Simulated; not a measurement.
# O3C2BH4, B3LYP: a self-consistent calculation at fixed positions

Program: an electronic-structure code (development build), plane waves with its own PAW datasets. The system is an isolated atom, molecule or cluster in a periodic box.

## Input

Lengths are in Å, energies in eV and positions fractional. Keys for the starting density, mixing and convergence are left out.

```yaml
crystal:
  lattice:
    - [13.007763, 0.0, 0.0]
    - [0.0, 11.65874, 0.0]
    - [0.0, 0.0, 11.731205]
  atoms:
    - { symbol: O, position: [0.5119715, 0.376919854, 0.607448079] }
    - { symbol: C, position: [0.60163988, 0.414427679, 0.548660216], spin: 1.0 }
    - { symbol: C, position: [0.582468335, 0.514514445, 0.472154083] }
    - { symbol: B, position: [0.428573618, 0.465296269, 0.556831995] }
    - { symbol: O, position: [0.472669139, 0.551596378, 0.473644657] }
    - { symbol: O, position: [0.640617663, 0.608952951, 0.515782122] }
    - { symbol: H, position: [0.653293762, 0.43393436, 0.603133374] }
    - { symbol: H, position: [0.603137912, 0.502942014, 0.392551921] }
    - { symbol: H, position: [0.346706238, 0.430408021, 0.543336745] }
    - { symbol: H, position: [0.607060495, 0.623080146, 0.595046721] }
kpoints:
  mp_grid: { grid: [1, 1, 1], shift: [0, 0, 0] }
magnetization:
  spin_polarized: true
scf:
  occupations: { method: fermi_dirac, width: 0.0435 }
hamiltonian:
  pseudopotentials: { kind: paw }
  xc: b3lyp
basis:
  ecutwfc: 420
```

## Result

- Free energy: -2429.5257 eV per cell, -242.9526 eV per atom (its zero depends on the PAW datasets)
- Valence electrons: 33
- k-points at the start of the run: 1
- Spin: collinear
- Total spin moment of the cell: about 1.0 μB

Electrons near each atom are the smooth valence density's integral over a sphere (radii in Å: O 0.95, C 1.06, B 1.15, H 0.66). The spheres may overlap, only waves up to 11 Å⁻¹ are summed, and the values aren't ionic charges. The spin moments are the program's own, from other spheres that don't overlap.

| Atom | Electrons | Spin moment, μB |
|---|---|---|
| O 1 | 5.79 | 0.07 |
| C 2 | 4.63 | 0.12 |
| C 3 | 4.94 | 0.00 |
| B 4 | 3.43 | 0.01 |
| O 5 | 5.80 | 0.01 |
| O 6 | 5.90 | 0.02 |
| H 7 | 1.08 | 0.01 |
| H 8 | 1.05 | 0.01 |
| H 9 | 0.82 | 0.00 |
| H 10 | 0.89 | 0.00 |

Long-wave Fourier components of the smooth valence density, as its integral over the cell times exp(-iG·r), in electrons:

| h k l | d, Å | Re | Im |
|---|---|---|---|
| 1 0 0 | 13.008 | -27.1 | 8.18 |
| 0 0 1 | 11.731 | -29.6 | 5.45 |
| 0 1 0 | 11.659 | -27.5 | -0.85 |
| 1 0 1 | 8.712 | 23.1 | -12.1 |
| 1 0 -1 | 8.712 | 25.2 | -2.94 |
| 1 1 0 | 8.682 | 20.7 | -4.75 |
| 1 -1 0 | 8.682 | 24.5 | -8.03 |
| 0 1 1 | 8.270 | 28.3 | -4.00 |
| 0 1 -1 | 8.270 | 21.3 | 3.56 |
| 1 1 1 | 6.979 | -20.9 | 8.35 |
| 1 1 -1 | 6.979 | -15.7 | 2.11 |
| 1 -1 1 | 6.979 | -18.3 | 9.48 |
| 1 -1 -1 | 6.979 | -26.3 | 3.41 |
| 2 0 0 | 6.504 | 13.8 | -10.5 |

This state isn't known to be the ground state.
